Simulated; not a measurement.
# MoTlSr2O6, PBEsol +U: a self-consistent calculation at fixed positions

Program: an electronic-structure code (development build), plane waves with its own PAW datasets. The cell is a known structure type with other elements put in, then strained and with its atoms displaced. It was generated, and needn't be a real material.

## Input

Lengths are in Å, energies in eV and positions fractional. Keys for the starting density, mixing and convergence are left out.

```yaml
crystal:
  lattice:
    - [0.005561, 4.199522, 4.206058]
    - [4.211267, -0.001673, 4.213292]
    - [4.201267, 4.196755, 0.008328]
  atoms:
    - { symbol: Mo, position: [0.010173, 0.009887, 0.958633], spin: 2.0 }
    - { symbol: Tl, position: [0.50331, 0.508466, 0.492877] }
    - { symbol: Sr, position: [0.242006, 0.24078, 0.229445] }
    - { symbol: Sr, position: [0.748893, 0.735326, 0.745393] }
    - { symbol: O, position: [0.731964, 0.269569, 0.264857] }
    - { symbol: O, position: [0.273885, 0.728786, 0.253449] }
    - { symbol: O, position: [0.254898, 0.756181, 0.755159] }
    - { symbol: O, position: [0.760855, 0.253984, 0.710107] }
    - { symbol: O, position: [0.256438, 0.254877, 0.771796] }
    - { symbol: O, position: [0.79098, 0.721955, 0.223936] }
kpoints:
  mp_grid: { grid: [4, 4, 4], shift: [0.0, 0.0, 0.0] }
magnetization:
  spin_polarized: true
  magnetic_field: 41.96
scf:
  occupations: { method: fermi_dirac }
hamiltonian:
  pseudopotentials: { kind: paw }
  xc: pbesol
  hubbard:
    projectors: all-electron-ortho-atomic
    sites: [{ species: Mo, l: d, u_eff: 2.76 }]
total_charge: 2
basis:
  ecutwfc: 420
```

## Result

- Free energy: -26558.3455 eV per cell, -2655.8346 eV per atom (its zero depends on the PAW datasets)
- Energy extrapolated to zero smearing: -26558.2718 eV per cell
- Valence electrons: 81
- k-points at the start of the run: 36
- Spin: collinear
- Total spin moment of the cell: about 0.3 μB

Electrons near each atom are the smooth valence density's integral over a sphere (radii in Å: Mo 1.40, Tl 1.40, Sr 1.40, O 0.95). The spheres may overlap, only waves up to 11 Å⁻¹ are summed, and the values aren't ionic charges. The spin moments are the program's own, from other spheres that don't overlap.

| Atom | Electrons | Spin moment, μB |
|---|---|---|
| Mo 1 | 12.25 | -0.04 |
| Tl 2 | 11.93 | 0.01 |
| Sr 3 | 7.88 | 0.00 |
| Sr 4 | 7.85 | 0.00 |
| O 5 | 5.51 | 0.14 |
| O 6 | 5.52 | 0.11 |
| O 7 | 5.58 | 0.01 |
| O 8 | 5.56 | 0.02 |
| O 9 | 5.53 | 0.03 |
| O 10 | 5.50 | 0.05 |

Eigenvalues of the Hubbard occupation matrices (spin up; spin down):

- Mo 1 4d: 0.36 0.37 0.39 0.41 0.42; 0.39 0.39 0.41 0.42 0.43

Long-wave Fourier components of the smooth valence density, as its integral over the cell times exp(-iG·r), in electrons:

| h k l | d, Å | Re | Im |
|---|---|---|---|
| 0 1 0 | 4.860 | -1.94 | -0.26 |
| 1 1 1 | 4.857 | -2.75 | 1.50 |
| 1 0 0 | 4.849 | 0.99 | -0.60 |
| 0 0 1 | 4.845 | 0.95 | 2.07 |
| 1 1 0 | 4.205 | 16.2 | -3.40 |
| 0 1 1 | 4.204 | 15.9 | 4.01 |
| 1 0 1 | 4.199 | 16.3 | -0.96 |
| 1 2 1 | 2.978 | 14.4 | 4.86 |
| 1 -1 0 | 2.972 | 14.2 | -1.75 |
| 2 1 1 | 2.972 | 14.3 | 3.88 |
| 0 1 -1 | 2.971 | 14.1 | -3.22 |
| 1 1 2 | 2.969 | 13.5 | 4.85 |
| 1 0 -1 | 2.967 | 14.2 | -4.73 |
| 1 2 0 | 2.538 | 0.25 | -0.38 |

This state isn't known to be the ground state.
